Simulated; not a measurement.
# BaCoC2O6, PBE +U: a self-consistent calculation at fixed positions

Program: an electronic-structure code (development build), plane waves with its own PAW datasets. The cell is a known structure type with other elements put in, at an estimated volume. It was generated, and needn't be a real material.

## Input

Lengths are in Å, energies in eV and positions fractional. Keys for the starting density, mixing and convergence are left out.

```yaml
crystal:
  lattice:
    - [4.97626431, 0.0, 0.0]
    - [-2.48813165, 4.309572, 0.0]
    - [-2.48813165, 1.43652031, 5.54461096]
  atoms:
    - { symbol: Ba, position: [0.0, 0.0, 0.0], spin: 0.0 }
    - { symbol: Co, position: [0.5, 0.5, 0.5], spin: 3.0 }
    - { symbol: C, position: [0.242, 0.758, 0.726], spin: 0.0 }
    - { symbol: C, position: [0.758, 0.242, 0.274], spin: 0.0 }
    - { symbol: O, position: [0.441, 0.669, 0.726], spin: 0.0 }
    - { symbol: O, position: [0.331, 0.046, 0.726], spin: 0.0 }
    - { symbol: O, position: [0.954, 0.559, 0.726], spin: 0.0 }
    - { symbol: O, position: [0.669, 0.441, 0.274], spin: 0.0 }
    - { symbol: O, position: [0.046, 0.331, 0.274], spin: 0.0 }
    - { symbol: O, position: [0.559, 0.954, 0.274], spin: 0.0 }
kpoints:
  mp_grid: { grid: [4, 4, 3], shift: [0.5, 0.5, 0.0] }
magnetization:
  spin_polarized: true
scf:
  occupations: { method: cold, width: 0.0818 }
hamiltonian:
  pseudopotentials: { kind: paw }
  xc: pbe
  hubbard:
    projectors: all-electron-ortho-atomic
    sites:
      - { species: Co, l: d, u_eff: 1.43 }
      - { species: O, l: p, u_eff: 0.0 }
    v: [{ species: [Co, O], l: [d, p], v: 0.71, r_cut: 2.491 }]
basis:
  ecutwfc: 420
```

## Result

- Free energy: -14983.5180 eV per cell, -1498.3518 eV per atom (its zero depends on the PAW datasets)
- Energy extrapolated to zero smearing: -14983.5180 eV per cell
- Valence electrons: 71
- k-points at the start of the run: 16
- Spin: collinear
- Total spin moment of the cell: about 3.0 μB

Electrons near each atom are the smooth valence density's integral over a sphere (radii in Å: Ba 1.40, Co 1.39, C 1.06, O 0.95). The spheres may overlap, only waves up to 11 Å⁻¹ are summed, and the values aren't ionic charges. The spin moments are the program's own, from other spheres that don't overlap.

| Atom | Electrons | Spin moment, μB |
|---|---|---|
| Ba 1 | 7.37 | 0.00 |
| Co 2 | 16.43 | 2.53 |
| C 3 | 6.17 | 0.01 |
| C 4 | 6.17 | 0.01 |
| O 5 | 6.01 | 0.03 |
| O 6 | 6.01 | 0.03 |
| O 7 | 6.01 | 0.04 |
| O 8 | 6.01 | 0.03 |
| O 9 | 6.01 | 0.03 |
| O 10 | 6.01 | 0.04 |

Long-wave Fourier components of the smooth valence density, as its integral over the cell times exp(-iG·r), in electrons:

| h k l | d, Å | Re | Im |
|---|---|---|---|
| 0 0 1 | 5.545 | -14.2 | 0.00 |
| 0 1 0 | 4.172 | -13.2 | 0.00 |
| 1 0 0 | 4.172 | -13.2 | 0.00 |
| 1 -1 -1 | 4.172 | -13.2 | 0.00 |
| 0 1 1 | 3.826 | 4.92 | 0.01 |
| 1 0 -1 | 3.826 | 4.92 | 0.01 |
| 1 -1 0 | 3.826 | 4.95 | 0.00 |
| 0 1 -1 | 2.993 | 28.8 | 0.00 |
| 1 0 1 | 2.993 | 28.8 | 0.00 |
| 1 -1 -2 | 2.993 | 28.8 | 0.00 |
| 0 0 2 | 2.772 | -13.1 | 0.00 |
| 0 1 2 | 2.633 | -2.18 | 0.00 |
| 1 0 -2 | 2.633 | -2.18 | 0.00 |
| 1 -1 1 | 2.633 | -2.27 | 0.00 |

This state isn't known to be the ground state.
